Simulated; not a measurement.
# Cu6Te8P2Pt4Al4V4, a composed functional: a self-consistent calculation at fixed positions

Program: an electronic-structure code (development build), plane waves with its own PAW datasets. The cell is a stack of two films. It was generated, and needn't be a real material.

## Input

Lengths are in Å, energies in eV and positions fractional. Keys for the starting density, mixing and convergence are left out.

```yaml
crystal:
  lattice:
    - [6.839562, 0.060649, 0.113555]
    - [0.064522, 6.898785, -0.055981]
    - [0.220141, -0.102013, 12.421707]
  atoms:
    - { symbol: Cu, position: [0.440535, 0.737096, 0.584375] }
    - { symbol: Cu, position: [0.943143, 0.404431, 0.26015] }
    - { symbol: Te, position: [0.329819, 0.909774, 0.089705] }
    - { symbol: Te, position: [0.813457, 0.245607, 0.087019] }
    - { symbol: Te, position: [0.779263, 0.216647, 0.398765] }
    - { symbol: Te, position: [0.362427, 0.882116, 0.422469] }
    - { symbol: P, position: [0.932398, 0.393603, 0.582117] }
    - { symbol: P, position: [0.431285, 0.749616, 0.247736] }
    - { symbol: Cu, position: [0.904055, 0.905809, 0.098895] }
    - { symbol: Cu, position: [0.427338, 0.234325, 0.089594] }
    - { symbol: Cu, position: [0.396897, 0.275517, 0.401859] }
    - { symbol: Cu, position: [0.951273, 0.926441, 0.394323] }
    - { symbol: Te, position: [0.321798, 0.403026, 0.560311] }
    - { symbol: Te, position: [0.772867, 0.764591, 0.257015] }
    - { symbol: Te, position: [0.81027, 0.717011, 0.558121] }
    - { symbol: Te, position: [0.295153, 0.441222, 0.256895] }
    - { symbol: Pt, position: [0.970586, 0.58364, 0.746616] }
    - { symbol: Pt, position: [0.944005, 0.086548, 0.908863] }
    - { symbol: Pt, position: [0.519796, 0.852804, 0.726137] }
    - { symbol: Pt, position: [0.459439, 0.351086, 0.879287] }
    - { symbol: Al, position: [0.353591, 0.575397, 0.745839] }
    - { symbol: Al, position: [0.602259, 0.073754, 0.919844] }
    - { symbol: Al, position: [0.887329, 0.940301, 0.750202] }
    - { symbol: Al, position: [0.104179, 0.394621, 0.878232] }
    - { symbol: V, position: [0.712012, 0.715356, 0.892775] }
    - { symbol: V, position: [0.21568, 0.18426, 0.735118] }
    - { symbol: V, position: [0.212114, 0.77955, 0.895635] }
    - { symbol: V, position: [0.774587, 0.278202, 0.750235] }
kpoints:
  mp_grid: { grid: [3, 3, 2], shift: [0.5, 0.0, 0.0] }
magnetization:
  spin_polarized: false
scf:
  occupations: { method: fermi_dirac }
  lower_state_search: "off"
hamiltonian:
  pseudopotentials: { kind: paw }
  xc: { exchange: r2scan, correlation: pbesol }
basis:
  ecutwfc: 500
```

## Result

- Free energy: -161416.7313 eV per cell, -5764.8833 eV per atom (its zero depends on the PAW datasets)
- Energy extrapolated to zero smearing: -161416.3960 eV per cell
- Valence electrons: 388
- k-points at the start of the run: 10
- Spin: not polarised

Electrons near each atom are the smooth valence density's integral over a sphere (radii in Å: Cu 1.40, Te 1.40, P 1.39, Pt 1.40, Al 1.40, V 1.40). The spheres may overlap, only waves up to 11 Å⁻¹ are summed, and the values aren't ionic charges.

| Atom | Electrons |
|---|---|
| Cu 1 | 19.81 |
| Cu 2 | 18.69 |
| Te 3 | 14.30 |
| Te 4 | 14.32 |
| Te 5 | 14.30 |
| Te 6 | 14.31 |
| P 7 | 4.73 |
| P 8 | 5.08 |
| Cu 9 | 18.67 |
| Cu 10 | 18.67 |
| Cu 11 | 19.09 |
| Cu 12 | 18.76 |
| Te 13 | 14.46 |
| Te 14 | 14.39 |
| Te 15 | 14.28 |
| Te 16 | 14.45 |
| Pt 17 | 17.43 |
| Pt 18 | 17.48 |
| Pt 19 | 17.53 |
| Pt 20 | 17.30 |
| Al 21 | 2.89 |
| Al 22 | 2.80 |
| Al 23 | 2.72 |
| Al 24 | 2.75 |
| V 25 | 11.87 |
| V 26 | 11.94 |
| V 27 | 11.89 |
| V 28 | 12.15 |

Long-wave Fourier components of the smooth valence density, as its integral over the cell times exp(-iG·r), in electrons:

| h k l | d, Å | Re | Im |
|---|---|---|---|
| 0 0 1 | 12.415 | -2.82 | -1.37 |
| 0 1 0 | 6.897 | 12.3 | -4.77 |
| 1 0 0 | 6.836 | -5.06 | 7.48 |
| 0 0 2 | 6.207 | -14.4 | 17.1 |
| 1 0 1 | 6.077 | 20.2 | -3.86 |
| 0 1 -1 | 6.073 | 46.2 | -8.19 |
| 0 1 1 | 5.987 | 0.99 | -33.8 |
| 1 0 -1 | 5.902 | 10.5 | 25.4 |
| 1 1 0 | 4.901 | -4.71 | 17.7 |
| 1 -1 0 | 4.811 | 23.5 | 8.06 |
| 1 0 2 | 4.676 | -28.6 | 2.95 |
| 0 1 -2 | 4.653 | 18.0 | -5.69 |
| 1 1 1 | 4.579 | 48.9 | 3.96 |
| 0 1 2 | 4.576 | 58.9 | 7.56 |

This state isn't known to be the ground state.
